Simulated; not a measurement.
# Cu2Al4O8, a composed functional: a self-consistent calculation at fixed positions

Program: an electronic-structure code (development build), plane waves with its own PAW datasets. The cell is a known structure type with other elements put in, at an estimated volume. It was generated, and needn't be a real material.

## Input

Lengths are in Å, energies in eV and positions fractional. Keys for the starting density, mixing and convergence are left out.

```yaml
crystal:
  lattice:
    - [0.0, 3.92362423, 3.92362423]
    - [3.92362423, 0.0, 3.92362423]
    - [3.92362423, 3.92362423, 0.0]
  atoms:
    - { symbol: Cu, position: [0.0, 0.0, 0.0] }
    - { symbol: Cu, position: [0.25, 0.25, 0.25] }
    - { symbol: Al, position: [0.625, 0.625, 0.625] }
    - { symbol: Al, position: [0.125, 0.625, 0.625] }
    - { symbol: Al, position: [0.625, 0.625, 0.125] }
    - { symbol: Al, position: [0.625, 0.125, 0.625] }
    - { symbol: O, position: [0.375, 0.375, 0.375] }
    - { symbol: O, position: [0.375, 0.875, 0.875] }
    - { symbol: O, position: [0.375, 0.375, 0.875] }
    - { symbol: O, position: [0.875, 0.375, 0.875] }
    - { symbol: O, position: [0.875, 0.375, 0.375] }
    - { symbol: O, position: [0.875, 0.875, 0.875] }
    - { symbol: O, position: [0.375, 0.875, 0.375] }
    - { symbol: O, position: [0.875, 0.875, 0.375] }
kpoints:
  mp_grid: { grid: [4, 4, 4], shift: [0.0, 0.0, 0.0] }
magnetization:
  spin_polarized: false
scf:
  occupations: { method: fermi_dirac, width: 0.1066 }
  lower_state_search: "off"
hamiltonian:
  pseudopotentials: { kind: paw }
  xc:
    exchange: { pbe: { weight: 1.0, kappa: 0.669, mu: 0.1979 } }
    correlation: pbesol
basis:
  ecutwfc: 420
```

## Result

- Free energy: -19918.9774 eV per cell, -1422.7841 eV per atom (its zero depends on the PAW datasets)
- Energy extrapolated to zero smearing: -19918.8299 eV per cell
- Valence electrons: 98
- k-points at the start of the run: 8
- Spin: not polarised

Electrons near each atom are the smooth valence density's integral over a sphere (radii in Å: Cu 1.40, Al 1.40, O 0.95). The spheres may overlap, only waves up to 11 Å⁻¹ are summed, and the values aren't ionic charges.

| Atom | Electrons |
|---|---|
| Cu 1 | 21.45 |
| Cu 2 | 21.45 |
| Al 3 | 3.51 |
| Al 4 | 3.51 |
| Al 5 | 3.51 |
| Al 6 | 3.51 |
| O 7 | 5.92 |
| O 8 | 5.92 |
| O 9 | 5.92 |
| O 10 | 5.92 |
| O 11 | 5.92 |
| O 12 | 5.92 |
| O 13 | 5.92 |
| O 14 | 5.92 |

Long-wave Fourier components of the smooth valence density, as its integral over the cell times exp(-iG·r), in electrons:

| h k l | d, Å | Re | Im |
|---|---|---|---|
| 0 0 1 | 4.531 | 14.6 | -14.6 |
| 0 1 0 | 4.531 | 14.6 | -14.6 |
| 1 0 0 | 4.531 | 14.6 | -14.6 |
| 1 1 1 | 4.531 | 14.6 | 14.6 |
| 0 1 -1 | 2.774 | 27.8 | 0.00 |
| 1 0 -1 | 2.774 | 27.8 | 0.00 |
| 1 1 2 | 2.774 | 27.8 | 0.00 |
| 1 2 1 | 2.774 | 27.8 | 0.00 |
| 1 -1 0 | 2.774 | 27.8 | 0.00 |
| 2 1 1 | 2.774 | 27.8 | 0.00 |
| 0 1 2 | 2.366 | 12.9 | 12.9 |
| 0 2 1 | 2.366 | 12.9 | 12.9 |
| 1 0 2 | 2.366 | 12.9 | 12.9 |
| 1 1 -1 | 2.366 | 12.9 | -12.9 |

This state isn't known to be the ground state.
